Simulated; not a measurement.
# CrO3Ca, r2SCAN +U: a self-consistent calculation at fixed positions

Program: an electronic-structure code (development build), plane waves with its own PAW datasets. The cell is a known structure type with other elements put in, at an estimated volume. It was generated, and needn't be a real material.

## Input

Lengths are in Å, energies in eV and positions fractional. Keys for the starting density, mixing and convergence are left out.

```yaml
crystal:
  lattice:
    - [3.80718991, 0.0, 0.0]
    - [0.0, 3.80718991, 0.0]
    - [0.0, 0.0, 3.80718991]
  atoms:
    - { symbol: Cr, position: [0.0, 0.0, 0.0], spin: 2.0 }
    - { symbol: O, position: [0.5, 0.0, 0.0] }
    - { symbol: O, position: [0.0, 0.5, 0.0] }
    - { symbol: O, position: [0.0, 0.0, 0.5] }
    - { symbol: Ca, position: [0.5, 0.5, 0.5] }
kpoints:
  mp_grid: { grid: [5, 5, 5], shift: [0.5, 0.5, 0.5] }
magnetization:
  spin_polarized: true
scf:
  occupations: { method: gaussian, width: 0.0169 }
hamiltonian:
  pseudopotentials: { kind: paw }
  xc: r2scan
  hubbard:
    projectors: all-electron-ortho-atomic
    sites: [{ species: Cr, l: d, u_eff: 6.44 }]
basis:
  ecutwfc: 500
```

## Result

- Free energy: -6910.4228 eV per cell, -1382.0846 eV per atom (its zero depends on the PAW datasets)
- Energy extrapolated to zero smearing: -6910.4226 eV per cell
- Valence electrons: 42
- k-points at the start of the run: 10
- Spin: collinear
- Total spin moment of the cell: about 2.0 μB

Electrons near each atom are the smooth valence density's integral over a sphere (radii in Å: Cr 1.40, O 0.95, Ca 1.40). The spheres may overlap, only waves up to 11 Å⁻¹ are summed, and the values aren't ionic charges. The spin moments are the program's own, from other spheres that don't overlap.

| Atom | Electrons | Spin moment, μB |
|---|---|---|
| Cr 1 | 14.71 | 2.26 |
| O 2 | 5.76 | -0.25 |
| O 3 | 5.76 | -0.25 |
| O 4 | 5.76 | -0.25 |
| Ca 5 | 8.35 | 0.01 |

Eigenvalues of the Hubbard occupation matrices (spin up; spin down):

- Cr 1 3d: 0.32 0.32 0.94 0.94 0.94; 0.09 0.09 0.09 0.24 0.24

Long-wave Fourier components of the smooth valence density, as the integral over the cell of the density times exp(-iG·r), in electrons:

| h k l | d, Å | Re | Im |
|---|---|---|---|
| 0 0 1 | 3.807 | 8.94 | 0.00 |
| 0 1 0 | 3.807 | 8.94 | 0.00 |
| 1 0 0 | 3.807 | 8.94 | 0.00 |
| 0 1 1 | 2.692 | 9.41 | 0.00 |
| 0 1 -1 | 2.692 | 9.41 | 0.00 |
| 1 0 1 | 2.692 | 9.41 | 0.00 |
| 1 0 -1 | 2.692 | 9.41 | 0.00 |
| 1 1 0 | 2.692 | 9.41 | 0.00 |
| 1 -1 0 | 2.692 | 9.41 | 0.00 |
| 1 1 1 | 2.198 | -7.15 | 0.00 |
| 1 1 -1 | 2.198 | -7.15 | 0.00 |
| 1 -1 1 | 2.198 | -7.15 | 0.00 |
| 1 -1 -1 | 2.198 | -7.15 | 0.00 |
| 0 0 2 | 1.904 | 18.0 | 0.00 |

This state isn't known to be the ground state.
